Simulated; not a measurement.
# Ge4Th4, r2SCAN: a self-consistent calculation at fixed positions

Program: an electronic-structure code (development build), plane waves with its own PAW datasets. The cell is a known structure type with other elements put in, then strained and with its atoms displaced. It was generated, and needn't be a real material.

## Input

Lengths are in Å, energies in eV and positions fractional. Keys for the starting density, mixing and convergence are left out.

```yaml
crystal:
  lattice:
    - [4.542994, 0.01748, -0.004219]
    - [2.245107, -6.925068, 0.010866]
    - [0.006241, 0.012716, -6.708398]
  atoms:
    - { symbol: Ge, position: [0.414419, 0.190156, 0.460455] }
    - { symbol: Ge, position: [0.566665, 0.80271, 0.936053] }
    - { symbol: Ge, position: [0.622884, 0.793744, 0.542424] }
    - { symbol: Ge, position: [0.433563, 0.236252, 0.083052] }
    - { symbol: Th, position: [0.097288, 0.938996, 0.221598] }
    - { symbol: Th, position: [0.915536, 0.116551, 0.687712] }
    - { symbol: Th, position: [0.234105, 0.514784, 0.819698] }
    - { symbol: Th, position: [0.797409, 0.446212, 0.284061] }
kpoints:
  mp_grid: { grid: [4, 3, 3], shift: [0.0, 0.0, 0.0] }
magnetization:
  spin_polarized: false
scf:
  occupations: { method: fermi_dirac }
  lower_state_search: "off"
hamiltonian:
  pseudopotentials: { kind: paw }
  xc: r2scan
basis:
  ecutwfc: 500
```

## Result

- Free energy: -70192.8876 eV per cell, -8774.1109 eV per atom (its zero depends on the PAW datasets)
- Energy extrapolated to zero smearing: -70192.7790 eV per cell
- Valence electrons: 104
- k-points at the start of the run: 19
- Spin: not polarised

Electrons near each atom are the smooth valence density's integral over a sphere (radii in Å: Ge 1.40, Th 1.40). The spheres may overlap, only waves up to 11 Å⁻¹ are summed, and the values aren't ionic charges.

| Atom | Electrons |
|---|---|
| Ge 1 | 13.35 |
| Ge 2 | 13.05 |
| Ge 3 | 12.97 |
| Ge 4 | 13.31 |
| Th 5 | 8.56 |
| Th 6 | 8.63 |
| Th 7 | 8.55 |
| Th 8 | 8.57 |

Long-wave Fourier components of the smooth valence density, as its integral over the cell times exp(-iG·r), in electrons:

| h k l | d, Å | Re | Im |
|---|---|---|---|
| 0 1 0 | 6.934 | 11.0 | -5.34 |
| 0 0 1 | 6.708 | -1.81 | -2.41 |
| 0 1 -1 | 4.830 | 6.29 | 3.79 |
| 0 1 1 | 4.812 | -17.3 | 2.27 |
| 1 0 0 | 4.327 | -25.4 | 1.45 |
| 1 1 0 | 4.307 | -19.2 | 0.07 |
| 1 0 1 | 3.641 | -5.42 | -6.50 |
| 1 0 -1 | 3.631 | 0.64 | -6.80 |
| 1 1 1 | 3.626 | 5.37 | 2.15 |
| 1 1 -1 | 3.624 | 4.17 | 4.59 |
| 0 2 0 | 3.467 | -22.7 | 3.64 |
| 0 0 2 | 3.354 | 15.8 | -1.32 |
| 1 -1 0 | 3.252 | 11.0 | 0.63 |
| 1 2 0 | 3.228 | 23.5 | -6.50 |

This state isn't known to be the ground state.
